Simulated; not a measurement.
# PdLa, PBE: a self-consistent calculation at fixed positions

Program: an electronic-structure code (development build), plane waves with its own PAW datasets. The cell is a known structure type with other elements put in, at an estimated volume. It was generated, and needn't be a real material.

## Input

Lengths are in Å, energies in eV and positions fractional. Keys for the starting density, mixing and convergence are left out.

```yaml
crystal:
  lattice:
    - [3.59132, 0.0, 0.0]
    - [0.0, 3.59132, 0.0]
    - [0.0, 0.0, 3.59132]
  atoms:
    - { symbol: Pd, position: [0.0, 0.0, 0.0] }
    - { symbol: La, position: [0.5, 0.5, 0.5] }
kpoints:
  mp_grid: { grid: [5, 5, 5], shift: [0.0, 0.0, 0.0] }
magnetization:
  spin_polarized: false
scf:
  occupations: { method: fermi_dirac }
  lower_state_search: "off"
hamiltonian:
  pseudopotentials: { kind: paw }
  xc: pbe
basis:
  ecutwfc: 420
```

## Result

- Free energy: -13224.3554 eV per cell, -6612.1777 eV per atom (its zero depends on the PAW datasets)
- Energy extrapolated to zero smearing: -13224.3184 eV per cell
- Valence electrons: 29
- k-points at the start of the run: 10
- Spin: not polarised

Electrons near each atom are the smooth valence density's integral over a sphere (radii in Å: Pd 1.40, La 1.40). The spheres may overlap, only waves up to 11 Å⁻¹ are summed, and the values aren't ionic charges.

| Atom | Electrons |
|---|---|
| Pd 1 | 17.33 |
| La 2 | 8.29 |

Long-wave Fourier components of the smooth valence density, as the integral over the cell of the density times exp(-iG·r), in electrons:

| h k l | d, Å | Re | Im |
|---|---|---|---|
| 0 0 1 | 3.591 | 8.00 | 0.00 |
| 0 1 0 | 3.591 | 8.00 | 0.00 |
| 1 0 0 | 3.591 | 8.00 | 0.00 |
| 0 1 1 | 2.539 | 12.9 | 0.00 |
| 0 1 -1 | 2.539 | 12.9 | 0.00 |
| 1 0 1 | 2.539 | 12.9 | 0.00 |
| 1 0 -1 | 2.539 | 12.9 | 0.00 |
| 1 1 0 | 2.539 | 12.9 | 0.00 |
| 1 -1 0 | 2.539 | 12.9 | 0.00 |
| 1 1 1 | 2.073 | 6.05 | 0.00 |
| 1 1 -1 | 2.073 | 6.05 | 0.00 |
| 1 -1 1 | 2.073 | 6.05 | 0.00 |
| 1 -1 -1 | 2.073 | 6.05 | 0.00 |
| 0 0 2 | 1.796 | 6.97 | 0.00 |

This state isn't known to be the ground state.
